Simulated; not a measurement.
# K3In2Cl2O5, PBE: a self-consistent calculation at fixed positions

Program: an electronic-structure code (development build), plane waves with its own PAW datasets. The cell is a known structure type with other elements put in, at an estimated volume. It was generated, and needn't be a real material.

## Input

Lengths are in Å, energies in eV and positions fractional. Keys for the starting density, mixing and convergence are left out.

```yaml
crystal:
  lattice:
    - [0.0, 4.19325, 0.0]
    - [4.19325, 0.0, 0.0]
    - [2.096625, 2.096625, -12.338998]
  atoms:
    - { symbol: K, position: [0.5, 0.5, 0.0] }
    - { symbol: K, position: [0.3386, 0.3386, 0.3228] }
    - { symbol: K, position: [0.6614, 0.6614, 0.6772] }
    - { symbol: In, position: [0.0822, 0.0822, 0.8356] }
    - { symbol: In, position: [0.9178, 0.9178, 0.1644] }
    - { symbol: Cl, position: [0.2053, 0.2053, 0.5894] }
    - { symbol: Cl, position: [0.7947, 0.7947, 0.4106] }
    - { symbol: O, position: [0.594, 0.094, 0.812] }
    - { symbol: O, position: [0.094, 0.594, 0.812] }
    - { symbol: O, position: [0.406, 0.906, 0.188] }
    - { symbol: O, position: [0.906, 0.406, 0.188] }
    - { symbol: O, position: [0.0, 0.0, 0.0] }
kpoints:
  mp_grid: { grid: [4, 4, 2], shift: [0.5, 0.5, 0.5] }
magnetization:
  spin_polarized: false
scf:
  occupations: { method: fermi_dirac, width: 0.0801 }
  lower_state_search: "off"
hamiltonian:
  pseudopotentials: { kind: paw }
  xc: pbe
basis:
  ecutwfc: 420
```

## Result

- Free energy: -20805.8334 eV per cell, -1733.8194 eV per atom (its zero depends on the PAW datasets)
- Energy extrapolated to zero smearing: -20805.6421 eV per cell
- Valence electrons: 97
- k-points at the start of the run: 10
- Spin: not polarised

Electrons near each atom are the smooth valence density's integral over a sphere (radii in Å: K 1.40, In 1.40, Cl 1.28, O 0.95). The spheres may overlap, only waves up to 11 Å⁻¹ are summed, and the values aren't ionic charges.

| Atom | Electrons |
|---|---|
| K 1 | 7.84 |
| K 2 | 7.90 |
| K 3 | 7.90 |
| In 4 | 11.74 |
| In 5 | 11.74 |
| Cl 6 | 6.11 |
| Cl 7 | 6.11 |
| O 8 | 5.54 |
| O 9 | 5.54 |
| O 10 | 5.54 |
| O 11 | 5.54 |
| O 12 | 5.63 |

Long-wave Fourier components of the smooth valence density, as its integral over the cell times exp(-iG·r), in electrons:

| h k l | d, Å | Re | Im |
|---|---|---|---|
| 0 0 1 | 12.339 | 17.2 | 0.00 |
| 0 0 2 | 6.170 | -17.4 | 0.00 |
| 0 1 0 | 4.134 | 11.0 | 0.00 |
| 0 1 1 | 4.134 | 11.0 | 0.00 |
| 1 0 0 | 4.134 | 11.0 | 0.00 |
| 1 0 1 | 4.134 | 11.0 | 0.00 |
| 0 0 3 | 4.113 | -12.5 | 0.00 |
| 0 1 2 | 3.736 | 4.69 | 0.00 |
| 0 1 -1 | 3.736 | 4.69 | 0.00 |
| 1 0 2 | 3.736 | 4.69 | 0.00 |
| 1 0 -1 | 3.736 | 4.69 | 0.00 |
| 0 1 3 | 3.196 | -10.1 | 0.00 |
| 0 1 -2 | 3.196 | -10.1 | 0.00 |
| 1 0 3 | 3.196 | -10.1 | 0.00 |

This state isn't known to be the ground state.
